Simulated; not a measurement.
# Fe3Pd, a composed functional: a self-consistent calculation at fixed positions

Program: an electronic-structure code (development build), plane waves with its own PAW datasets. The cell matches entry 1523349 of the Crystallography Open Database, at 1.027 times its volume per atom.

## Input

Lengths are in Å, energies in eV and positions fractional. Keys for the starting density, mixing and convergence are left out.

```yaml
crystal:
  lattice:
    - [3.851551, 0.0, 0.0]
    - [0.0, 3.851551, 0.0]
    - [0.0, 0.0, 3.851551]
  atoms:
    - { symbol: Fe, position: [0.0, 0.5, 0.5], spin: 4.0 }
    - { symbol: Fe, position: [0.5, 0.0, 0.5], spin: 4.0 }
    - { symbol: Fe, position: [0.5, 0.5, 0.0], spin: 4.0 }
    - { symbol: Pd, position: [0.0, 0.0, 0.0], spin: 1.0 }
kpoints:
  mp_grid: { grid: [3, 3, 3], shift: [0, 0, 0] }
magnetization:
  spin_polarized: true
scf:
  occupations: { method: fermi_dirac, width: 0.0593 }
hamiltonian:
  pseudopotentials: { kind: paw }
  xc:
    exchange: pbe
    correlation: pbe
    exx: { coeff: 0.443, omega: 0.25 }
basis:
  ecutwfc: 420
```

## Result

The hybrid ran on the mesh above. Its free energy and density were then corrected to a 5×5×5 mesh, by adding the change that a PBE run showed between the two meshes.

- Free energy: -20414.0084 eV per cell, -5103.5021 eV per atom (its zero depends on the PAW datasets)
- Valence electrons: 66
- Spin: collinear
- Total spin moment of the cell: about 10.4 μB

Electrons near each atom are the smooth valence density's integral over a sphere (radii in Å: Fe 1.40, Pd 1.40). The spheres may overlap, only waves up to 11 Å⁻¹ are summed, and the values aren't ionic charges. The spin moments are the program's own, from other spheres that don't overlap.

| Atom | Electrons | Spin moment, μB |
|---|---|---|
| Fe 1 | 15.35 | 3.48 |
| Fe 2 | 15.35 | 3.49 |
| Fe 3 | 15.35 | 3.49 |
| Pd 4 | 17.62 | 0.04 |

Long-wave Fourier components of the smooth valence density, as the integral over the cell of the density times exp(-iG·r), in electrons:

| h k l | d, Å | Re | Im |
|---|---|---|---|
| 0 0 1 | 3.852 | 0.97 | 0.00 |
| 0 1 0 | 3.852 | 0.97 | 0.00 |
| 1 0 0 | 3.852 | 0.97 | 0.00 |
| 0 1 1 | 2.724 | 0.13 | 0.00 |
| 0 1 -1 | 2.724 | 0.13 | 0.00 |
| 1 0 1 | 2.724 | 0.13 | 0.00 |
| 1 0 -1 | 2.724 | 0.13 | 0.00 |
| 1 1 0 | 2.724 | 0.13 | 0.00 |
| 1 -1 0 | 2.724 | 0.13 | 0.00 |
| 1 1 1 | 2.224 | 36.2 | 0.00 |
| 1 1 -1 | 2.224 | 36.2 | 0.00 |
| 1 -1 1 | 2.224 | 36.2 | 0.00 |
| 1 -1 -1 | 2.224 | 36.2 | 0.00 |
| 0 0 2 | 1.926 | 31.3 | 0.00 |

This state isn't known to be the ground state. The atoms' spin moments are those before the correction to the finer mesh.
